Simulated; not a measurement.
# SnMnRu2, HSE06: a self-consistent calculation at fixed positions

Program: an electronic-structure code (development build), plane waves with its own PAW datasets. The cell is a known structure type with other elements put in, at an estimated volume. It was generated, and needn't be a real material.

## Input

Lengths are in Å, energies in eV and positions fractional. Keys for the starting density, mixing and convergence are left out.

```yaml
crystal:
  lattice:
    - [0.0, 3.153582, 3.153582]
    - [3.153582, 0.0, 3.153582]
    - [3.153582, 3.153582, 0.0]
  atoms:
    - { symbol: Sn, position: [0.5, 0.5, 0.5] }
    - { symbol: Mn, position: [0.0, 0.0, 0.0] }
    - { symbol: Ru, position: [0.25, 0.25, 0.25] }
    - { symbol: Ru, position: [0.75, 0.75, 0.75] }
kpoints:
  mp_grid: { grid: [3, 3, 3], shift: [0, 0, 0] }
magnetization:
  spin_polarized: false
scf:
  occupations: { method: fermi_dirac, width: 0.0437 }
hamiltonian:
  pseudopotentials: { kind: paw }
  xc: hse06
basis:
  ecutwfc: 420
```

## Result

The hybrid ran on the mesh above. Its free energy and density were then corrected to a 5×5×5 mesh, by adding the change that a PBE run showed between the two meshes.

- Free energy: -21684.3907 eV per cell, -5421.0977 eV per atom (its zero depends on the PAW datasets)
- Valence electrons: 61
- k-points at the start of the run: 4
- Spin: not polarised

Electrons near each atom are the smooth valence density's integral over a sphere (radii in Å: Sn 1.40, Mn 1.40, Ru 1.40). The spheres may overlap, only waves up to 11 Å⁻¹ are summed, and the values aren't ionic charges.

| Atom | Electrons |
|---|---|
| Sn 1 | 12.51 |
| Mn 2 | 14.39 |
| Ru 3 | 15.13 |
| Ru 4 | 15.13 |

Long-wave Fourier components of the smooth valence density, as its integral over the cell times exp(-iG·r), in electrons:

| h k l | d, Å | Re | Im |
|---|---|---|---|
| 0 0 1 | 3.641 | 2.08 | 0.00 |
| 0 1 0 | 3.641 | 2.08 | 0.00 |
| 1 0 0 | 3.641 | 2.08 | 0.00 |
| 1 1 1 | 3.641 | 2.08 | 0.00 |
| 0 1 1 | 3.154 | -0.99 | 0.00 |
| 1 0 1 | 3.154 | -0.99 | 0.00 |
| 1 1 0 | 3.154 | -0.99 | 0.00 |
| 1 1 2 | 2.230 | 27.8 | 0.00 |
| 1 -1 0 | 2.230 | 27.8 | 0.00 |
| 0 1 -1 | 2.230 | 27.8 | 0.00 |
| 1 0 -1 | 2.230 | 27.8 | 0.00 |
| 1 2 1 | 2.230 | 27.8 | 0.00 |
| 2 1 1 | 2.230 | 27.8 | 0.00 |
| 1 -1 1 | 1.902 | 2.17 | 0.00 |

This state isn't known to be the ground state.
